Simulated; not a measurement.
# YSe, PBE: a self-consistent calculation at fixed positions

Program: an electronic-structure code (development build), plane waves with its own PAW datasets. The cell is a known structure type with other elements put in, then strained and with its atoms displaced. It was generated, and needn't be a real material.

## Input

Lengths are in Å, energies in eV and positions fractional. Keys for the starting density, mixing and convergence are left out.

```yaml
crystal:
  lattice:
    - [-0.070612, 2.926759, 2.906344]
    - [2.897572, -0.025982, 2.861714]
    - [2.899858, 2.884415, -0.028268]
  atoms:
    - { symbol: "Y", position: [0.004738, 0.990131, 0.017182] }
    - { symbol: Se, position: [0.512088, 0.514571, 0.496955] }
kpoints:
  mp_grid: { grid: [5, 5, 5], shift: [0.0, 0.5, 0.0] }
magnetization:
  spin_polarized: false
scf:
  occupations: { method: cold, width: 0.2103 }
  lower_state_search: "off"
hamiltonian:
  pseudopotentials: { kind: paw }
  xc: pbe
basis:
  ecutwfc: 420
```

## Result

- Free energy: -9321.2674 eV per cell, -4660.6337 eV per atom (its zero depends on the PAW datasets)
- Energy extrapolated to zero smearing: -9321.2662 eV per cell
- Valence electrons: 27
- k-points at the start of the run: 63
- Spin: not polarised

Electrons near each atom are the smooth valence density's integral over a sphere (radii in Å: Y 1.40, Se 1.40). The spheres may overlap, only waves up to 11 Å⁻¹ are summed, and the values aren't ionic charges.

| Atom | Electrons |
|---|---|
| Y 1 | 8.87 |
| Se 2 | 15.19 |

Long-wave Fourier components of the smooth valence density, as its integral over the cell times exp(-iG·r), in electrons:

| h k l | d, Å | Re | Im |
|---|---|---|---|
| 1 0 0 | 3.428 | -5.78 | 0.72 |
| 0 0 1 | 3.363 | -5.83 | -0.87 |
| 0 1 0 | 3.359 | -5.75 | 1.45 |
| 1 1 1 | 3.320 | -5.68 | 1.28 |
| 0 1 1 | 2.933 | 15.8 | -1.01 |
| 1 0 1 | 2.918 | 15.7 | -1.30 |
| 1 1 0 | 2.897 | 15.5 | -1.61 |
| 1 -1 0 | 2.093 | 11.2 | -0.15 |
| 1 0 -1 | 2.087 | 11.1 | -0.53 |
| 2 1 1 | 2.061 | 10.8 | -2.10 |
| 0 1 -1 | 2.051 | 10.9 | -0.38 |
| 1 1 2 | 2.045 | 10.8 | -1.57 |
| 1 2 1 | 2.036 | 10.6 | -1.93 |
| 1 -1 -1 | 1.790 | -4.65 | 0.07 |

This state isn't known to be the ground state.
